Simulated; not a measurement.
# Mg6Ir2, PBE: a self-consistent calculation at fixed positions

Program: an electronic-structure code (development build), plane waves with its own PAW datasets. The cell matches entry 1523606 of the Crystallography Open Database, at 1.018 times its volume per atom.

## Input

Lengths are in Å, energies in eV and positions fractional. Keys for the starting density, mixing and convergence are left out.

```yaml
crystal:
  lattice:
    - [4.575623, 0.0, 0.0]
    - [-2.287811, 3.962606, 0.0]
    - [0.0, 0.0, 8.27716]
  atoms:
    - { symbol: Mg, position: [0.3333, 0.6667, 0.583] }
    - { symbol: Mg, position: [0.6666, 0.3333, 0.083] }
    - { symbol: Mg, position: [0.3333, 0.6667, 0.917] }
    - { symbol: Mg, position: [0.6667, 0.3334, 0.417] }
    - { symbol: Mg, position: [0.0, 0.0, 0.25] }
    - { symbol: Mg, position: [0.0, 0.0, 0.75] }
    - { symbol: Ir, position: [0.3333, 0.6667, 0.25] }
    - { symbol: Ir, position: [0.6666, 0.3333, 0.75] }
kpoints:
  mp_grid: { grid: [5, 5, 2], shift: [0.0, 0.0, 0.0] }
magnetization:
  spin_polarized: false
scf:
  occupations: { method: fermi_dirac, width: 0.0101 }
  lower_state_search: "off"
hamiltonian:
  pseudopotentials: { kind: paw }
  xc: pbe
basis:
  ecutwfc: 420
```

## Result

- Free energy: -35415.8909 eV per cell, -4426.9864 eV per atom (its zero depends on the PAW datasets)
- Energy extrapolated to zero smearing: -35415.8895 eV per cell
- Valence electrons: 94
- k-points at the start of the run: 26
- Spin: not polarised

Electrons near each atom are the smooth valence density's integral over a sphere (radii in Å: Mg 1.40, Ir 1.40). The spheres may overlap, only waves up to 11 Å⁻¹ are summed, and the values aren't ionic charges.

| Atom | Electrons |
|---|---|
| Mg 1 | 9.06 |
| Mg 2 | 9.06 |
| Mg 3 | 9.06 |
| Mg 4 | 9.06 |
| Mg 5 | 9.20 |
| Mg 6 | 9.20 |
| Ir 7 | 15.98 |
| Ir 8 | 15.98 |

Long-wave Fourier components of the smooth valence density, as its integral over the cell times exp(-iG·r), in electrons:

| h k l | d, Å | Re | Im |
|---|---|---|---|
| 0 0 2 | 4.139 | -25.5 | 0.00 |
| 1 0 0 | 3.963 | -12.5 | -0.01 |
| 0 1 0 | 3.963 | -12.5 | 0.00 |
| 1 -1 0 | 3.963 | -12.5 | -0.01 |
| 1 0 1 | 3.574 | -6.98 | -0.01 |
| 1 0 -1 | 3.574 | 6.98 | 0.00 |
| 0 1 1 | 3.574 | 6.99 | 0.00 |
| 0 1 -1 | 3.574 | -6.98 | 0.00 |
| 1 -1 1 | 3.574 | 6.98 | 0.00 |
| 1 -1 -1 | 3.574 | -6.98 | 0.00 |
| 1 0 2 | 2.862 | -11.5 | 0.01 |
| 1 0 -2 | 2.862 | -11.5 | 0.00 |
| 0 1 2 | 2.862 | -11.5 | 0.00 |
| 0 1 -2 | 2.862 | -11.5 | 0.00 |

This state isn't known to be the ground state.
